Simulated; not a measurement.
# Dy4As4Te4, PBE: a self-consistent calculation at fixed positions

Program: an electronic-structure code (development build), plane waves with its own PAW datasets. The cell is disordered. It was generated, and needn't be a real material.

## Input

Lengths are in Å, energies in eV and positions fractional. Keys for the starting density, mixing and convergence are left out.

```yaml
crystal:
  lattice:
    - [7.292084, 0.239744, -0.347536]
    - [0.666926, 6.998373, 1.731696]
    - [0.060629, 0.031799, 6.004711]
  atoms:
    - { symbol: Dy, position: [0.879373, 0.248769, 0.822331] }
    - { symbol: Dy, position: [0.192865, 0.957086, 0.603214] }
    - { symbol: Dy, position: [0.373059, 0.676856, 0.130408] }
    - { symbol: Dy, position: [0.90383, 0.813551, 0.231002] }
    - { symbol: As, position: [0.530013, 0.969905, 0.336042] }
    - { symbol: As, position: [0.235664, 0.514646, 0.745225] }
    - { symbol: As, position: [0.712988, 0.386329, 0.298047] }
    - { symbol: As, position: [0.475924, 0.290924, 0.036444] }
    - { symbol: Te, position: [0.566135, 0.602917, 0.619165] }
    - { symbol: Te, position: [0.484434, 0.237641, 0.611867] }
    - { symbol: Te, position: [0.109293, 0.397006, 0.386627] }
    - { symbol: Te, position: [0.899436, 0.68527, 0.774802] }
kpoints:
  mp_grid: { grid: [3, 3, 3], shift: [0.0, 0.5, 0.0] }
magnetization:
  spin_polarized: false
scf:
  occupations: { method: fermi_dirac }
  lower_state_search: "off"
hamiltonian:
  pseudopotentials: { kind: paw }
  xc: pbe
basis:
  ecutwfc: 420
```

## Result

- Free energy: -89752.8033 eV per cell, -7479.4003 eV per atom (its zero depends on the PAW datasets)
- Energy extrapolated to zero smearing: -89751.2699 eV per cell
- Valence electrons: 204
- k-points at the start of the run: 14
- Spin: not polarised

Electrons near each atom are the smooth valence density's integral over a sphere (radii in Å: Dy 1.40, As 1.40, Te 1.40). The spheres may overlap, only waves up to 11 Å⁻¹ are summed, and the values aren't ionic charges.

| Atom | Electrons |
|---|---|
| Dy 1 | 17.92 |
| Dy 2 | 17.96 |
| Dy 3 | 17.95 |
| Dy 4 | 17.93 |
| As 5 | 14.13 |
| As 6 | 14.28 |
| As 7 | 14.06 |
| As 8 | 14.18 |
| Te 9 | 14.32 |
| Te 10 | 14.29 |
| Te 11 | 14.24 |
| Te 12 | 14.27 |

Long-wave Fourier components of the smooth valence density, as its integral over the cell times exp(-iG·r), in electrons:

| h k l | d, Å | Re | Im |
|---|---|---|---|
| 1 0 0 | 7.242 | -12.2 | -3.22 |
| 0 1 0 | 6.964 | -24.8 | -0.08 |
| 0 0 1 | 5.809 | -19.1 | 4.82 |
| 1 1 0 | 5.367 | 12.5 | 12.5 |
| 0 1 1 | 5.141 | 4.89 | -7.33 |
| 1 -1 0 | 4.732 | -3.87 | -13.2 |
| 1 0 -1 | 4.688 | -8.48 | -5.93 |
| 1 0 1 | 4.389 | 11.7 | 21.7 |
| 1 1 1 | 4.259 | 23.2 | 24.8 |
| 1 -1 -1 | 4.128 | -7.16 | 5.87 |
| 0 1 -1 | 3.994 | -22.1 | 10.4 |
| 1 1 -1 | 3.687 | 9.05 | 7.33 |
| 2 0 0 | 3.621 | 18.1 | 18.3 |
| 0 2 0 | 3.482 | -19.0 | 15.0 |

This state isn't known to be the ground state.
